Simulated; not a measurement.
# Br2F2Ba2, r2SCAN: a self-consistent calculation at fixed positions

Program: an electronic-structure code (development build), plane waves with its own PAW datasets. The cell is a known structure type with other elements put in, then strained and with its atoms displaced. It was generated, and needn't be a real material.

## Input

Lengths are in Å, energies in eV and positions fractional. Keys for the starting density, mixing and convergence are left out.

```yaml
crystal:
  lattice:
    - [4.532948, 0.028141, -0.099272]
    - [0.028141, 4.472677, -0.007915]
    - [-0.162942, -0.012991, 7.539151]
  atoms:
    - { symbol: Br, position: [0.287021, 0.142575, 0.625065] }
    - { symbol: Br, position: [0.745552, 0.770093, 0.341413] }
    - { symbol: F, position: [0.783493, 0.299844, 0.942385] }
    - { symbol: F, position: [0.324917, 0.738025, 0.998701] }
    - { symbol: Ba, position: [0.223245, 0.25957, 0.222749] }
    - { symbol: Ba, position: [0.718857, 0.792792, 0.812384] }
kpoints:
  mp_grid: { grid: [4, 4, 3], shift: [0.0, 0.0, 0.5] }
magnetization:
  spin_polarized: false
scf:
  occupations: { method: fermi_dirac }
  lower_state_search: "off"
hamiltonian:
  pseudopotentials: { kind: paw }
  xc: r2scan
basis:
  ecutwfc: 500
```

## Result

- Free energy: -19147.5183 eV per cell, -3191.2531 eV per atom (its zero depends on the PAW datasets)
- Energy extrapolated to zero smearing: -19147.5183 eV per cell
- Valence electrons: 48
- k-points at the start of the run: 26
- Spin: not polarised

Electrons near each atom are the smooth valence density's integral over a sphere (radii in Å: Br 1.40, F 0.96, Ba 1.40). The spheres may overlap, only waves up to 11 Å⁻¹ are summed, and the values aren't ionic charges.

| Atom | Electrons |
|---|---|
| Br 1 | 6.22 |
| Br 2 | 6.17 |
| F 3 | 6.74 |
| F 4 | 6.74 |
| Ba 5 | 7.31 |
| Ba 6 | 7.45 |

Long-wave Fourier components of the smooth valence density, as its integral over the cell times exp(-iG·r), in electrons:

| h k l | d, Å | Re | Im |
|---|---|---|---|
| 0 0 1 | 7.534 | 9.98 | 1.29 |
| 1 0 0 | 4.529 | -3.00 | 0.71 |
| 0 1 0 | 4.472 | 2.38 | 1.17 |
| 1 0 -1 | 3.959 | 4.08 | 3.81 |
| 0 1 -1 | 3.851 | -2.54 | -0.52 |
| 0 1 1 | 3.841 | -5.41 | 4.02 |
| 1 0 1 | 3.809 | -6.06 | -0.03 |
| 0 0 2 | 3.767 | 1.08 | 5.61 |
| 1 1 0 | 3.202 | -3.63 | -6.31 |
| 1 -1 0 | 3.163 | 1.62 | 2.88 |
| 1 1 -1 | 2.983 | 9.67 | -6.47 |
| 1 0 -2 | 2.960 | 10.6 | -2.02 |
| 1 -1 -1 | 2.946 | -12.4 | 7.92 |
| 1 1 1 | 2.913 | 12.4 | -1.54 |

This state isn't known to be the ground state.
